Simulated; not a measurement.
# Cu2C4Ca4Br4, PBE: a self-consistent calculation at fixed positions

Program: an electronic-structure code (development build), plane waves with its own PAW datasets. The cell is a slab in vacuum. It was generated, and needn't be a real material.

## Input

Lengths are in Å, energies in eV and positions fractional. Keys for the starting density, mixing and convergence are left out.

```yaml
crystal:
  lattice:
    - [3.83257, 0.0, 0.0]
    - [0.113734, 3.897053, 0.0]
    - [0.0, 0.0, 32.34306934]
  atoms:
    - { symbol: Cu, position: [0.29834, 0.196746, 0.37346676] }
    - { symbol: Cu, position: [0.920308, 0.68021, 0.633914] }
    - { symbol: C, position: [0.791283, 0.253015, 0.36612448] }
    - { symbol: C, position: [0.410299, 0.663366, 0.64015442] }
    - { symbol: C, position: [0.255004, 0.710662, 0.36611836] }
    - { symbol: C, position: [0.922343, 0.21407, 0.62626565] }
    - { symbol: Ca, position: [0.84356, 0.668276, 0.41711906] }
    - { symbol: Ca, position: [0.441898, 0.152624, 0.68254744] }
    - { symbol: Ca, position: [0.752972, 0.721208, 0.31799738] }
    - { symbol: Ca, position: [0.400076, 0.162909, 0.58825911] }
    - { symbol: Br, position: [0.248924, 0.248758, 0.27608183] }
    - { symbol: Br, position: [0.902385, 0.675722, 0.54148136] }
    - { symbol: Br, position: [0.308638, 0.210796, 0.462042] }
    - { symbol: Br, position: [0.892461, 0.637596, 0.72391817] }
kpoints:
  mp_grid: { grid: [5, 5, 1], shift: [0.5, 0.5, 0.0] }
magnetization:
  spin_polarized: false
scf:
  occupations: { method: fermi_dirac }
hamiltonian:
  pseudopotentials: { kind: paw }
  xc: pbe
basis:
  ecutwfc: 420
```

## Result

- Free energy: -32654.1376 eV per cell, -2332.4384 eV per atom (its zero depends on the PAW datasets)
- Energy extrapolated to zero smearing: -32653.9601 eV per cell
- Valence electrons: 122
- k-points at the start of the run: 13
- Spin: not polarised

Electrons near each atom are the smooth valence density's integral over a sphere (radii in Å: Cu 1.40, C 1.06, Ca 1.40, Br 1.40). The spheres may overlap, only waves up to 11 Å⁻¹ are summed, and the values aren't ionic charges.

| Atom | Electrons |
|---|---|
| Cu 1 | 19.37 |
| Cu 2 | 19.48 |
| C 3 | 3.62 |
| C 4 | 3.66 |
| C 5 | 3.61 |
| C 6 | 3.68 |
| Ca 7 | 8.69 |
| Ca 8 | 8.67 |
| Ca 9 | 8.62 |
| Ca 10 | 8.74 |
| Br 11 | 6.12 |
| Br 12 | 6.09 |
| Br 13 | 6.10 |
| Br 14 | 6.12 |

Long-wave Fourier components of the smooth valence density, as its integral over the cell times exp(-iG·r), in electrons:

| h k l | d, Å | Re | Im |
|---|---|---|---|
| 0 0 1 | 32.343 | -77.5 | 1.02 |
| 0 0 2 | 16.172 | -8.64 | -0.41 |
| 0 0 3 | 10.781 | 56.3 | -1.72 |
| 0 0 4 | 8.086 | -45.9 | 3.53 |
| 0 0 5 | 6.469 | 16.2 | -3.11 |
| 0 0 6 | 5.391 | 3.33 | 0.32 |
| 0 0 7 | 4.620 | -14.7 | 2.94 |
| 0 0 8 | 4.043 | 20.9 | -4.18 |
| 0 1 0 | 3.897 | -3.91 | -1.16 |
| 0 1 1 | 3.869 | -11.6 | -2.94 |
| 0 1 -1 | 3.869 | 15.5 | 5.37 |
| 1 0 0 | 3.831 | 7.21 | -4.88 |
| 1 0 1 | 3.804 | -16.4 | 11.0 |
| 1 0 -1 | 3.804 | 6.26 | -2.96 |

This state isn't known to be the ground state.
